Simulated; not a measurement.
# OsMgBa2O6, r2SCAN +U: a self-consistent calculation at fixed positions

Program: an electronic-structure code (development build), plane waves with its own PAW datasets. The cell is a known structure type with other elements put in, at an estimated volume. It was generated, and needn't be a real material.

## Input

Lengths are in Å, energies in eV and positions fractional. Keys for the starting density, mixing and convergence are left out.

```yaml
crystal:
  lattice:
    - [0.0, 3.99833077, 3.99833077]
    - [3.99833077, 0.0, 3.99833077]
    - [3.99833077, 3.99833077, 0.0]
  atoms:
    - { symbol: Os, position: [0.0, 0.0, 0.0], spin: 2.0 }
    - { symbol: Mg, position: [0.5, 0.5, 0.5] }
    - { symbol: Ba, position: [0.25, 0.25, 0.25] }
    - { symbol: Ba, position: [0.75, 0.75, 0.75] }
    - { symbol: O, position: [0.762609589, 0.237390411, 0.237390411] }
    - { symbol: O, position: [0.237390411, 0.762609589, 0.762609589] }
    - { symbol: O, position: [0.237390411, 0.762609589, 0.237390411] }
    - { symbol: O, position: [0.762609589, 0.237390411, 0.762609589] }
    - { symbol: O, position: [0.237390411, 0.237390411, 0.762609589] }
    - { symbol: O, position: [0.762609589, 0.762609589, 0.237390411] }
kpoints:
  mp_grid: { grid: [4, 4, 4], shift: [0.0, 0.0, 0.0] }
magnetization:
  spin_polarized: true
scf:
  occupations: { method: gaussian, width: 0.0654 }
hamiltonian:
  pseudopotentials: { kind: paw }
  xc: r2scan
  hubbard:
    projectors: all-electron-ortho-atomic
    sites: [{ species: Os, l: d, u_eff: 2.02 }]
basis:
  ecutwfc: 500
```

## Result

- Free energy: -28671.2120 eV per cell, -2867.1212 eV per atom (its zero depends on the PAW datasets)
- Energy extrapolated to zero smearing: -28671.2057 eV per cell
- Valence electrons: 82
- k-points at the start of the run: 8
- Spin: collinear
- Total spin moment of the cell: about 2.0 μB

Electrons near each atom are the smooth valence density's integral over a sphere (radii in Å: Os 1.40, Mg 1.40, Ba 1.40, O 0.95). The spheres may overlap, only waves up to 11 Å⁻¹ are summed, and the values aren't ionic charges. The spin moments are the program's own, from other spheres that don't overlap.

| Atom | Electrons | Spin moment, μB |
|---|---|---|
| Os 1 | 16.04 | 0.93 |
| Mg 2 | 9.53 | 0.00 |
| Ba 3 | 7.42 | 0.01 |
| Ba 4 | 7.42 | 0.01 |
| O 5 | 5.79 | 0.06 |
| O 6 | 5.79 | 0.06 |
| O 7 | 5.79 | 0.06 |
| O 8 | 5.79 | 0.06 |
| O 9 | 5.79 | 0.06 |
| O 10 | 5.79 | 0.06 |

Eigenvalues of the Hubbard occupation matrices (spin up; spin down):

- Os 1 5d: 0.47 0.47 0.86 0.86 0.86; 0.41 0.41 0.41 0.45 0.45

Long-wave Fourier components of the smooth valence density, as its integral over the cell times exp(-iG·r), in electrons:

| h k l | d, Å | Re | Im |
|---|---|---|---|
| 0 1 0 | 4.617 | 6.28 | 0.00 |
| 1 0 0 | 4.617 | 6.28 | 0.00 |
| 0 0 1 | 4.617 | 6.28 | 0.00 |
| 1 1 1 | 4.617 | 6.28 | 0.00 |
| 1 1 0 | 3.998 | 19.0 | 0.00 |
| 0 1 1 | 3.998 | 19.0 | 0.00 |
| 1 0 1 | 3.998 | 19.0 | 0.00 |
| 0 1 -1 | 2.827 | 12.8 | 0.00 |
| 1 0 -1 | 2.827 | 12.8 | 0.00 |
| 1 2 1 | 2.827 | 12.8 | 0.00 |
| 1 -1 0 | 2.827 | 12.8 | 0.00 |
| 2 1 1 | 2.827 | 12.8 | 0.00 |
| 1 1 2 | 2.827 | 12.8 | 0.00 |
| 0 2 1 | 2.411 | -0.14 | 0.00 |

This state isn't known to be the ground state.
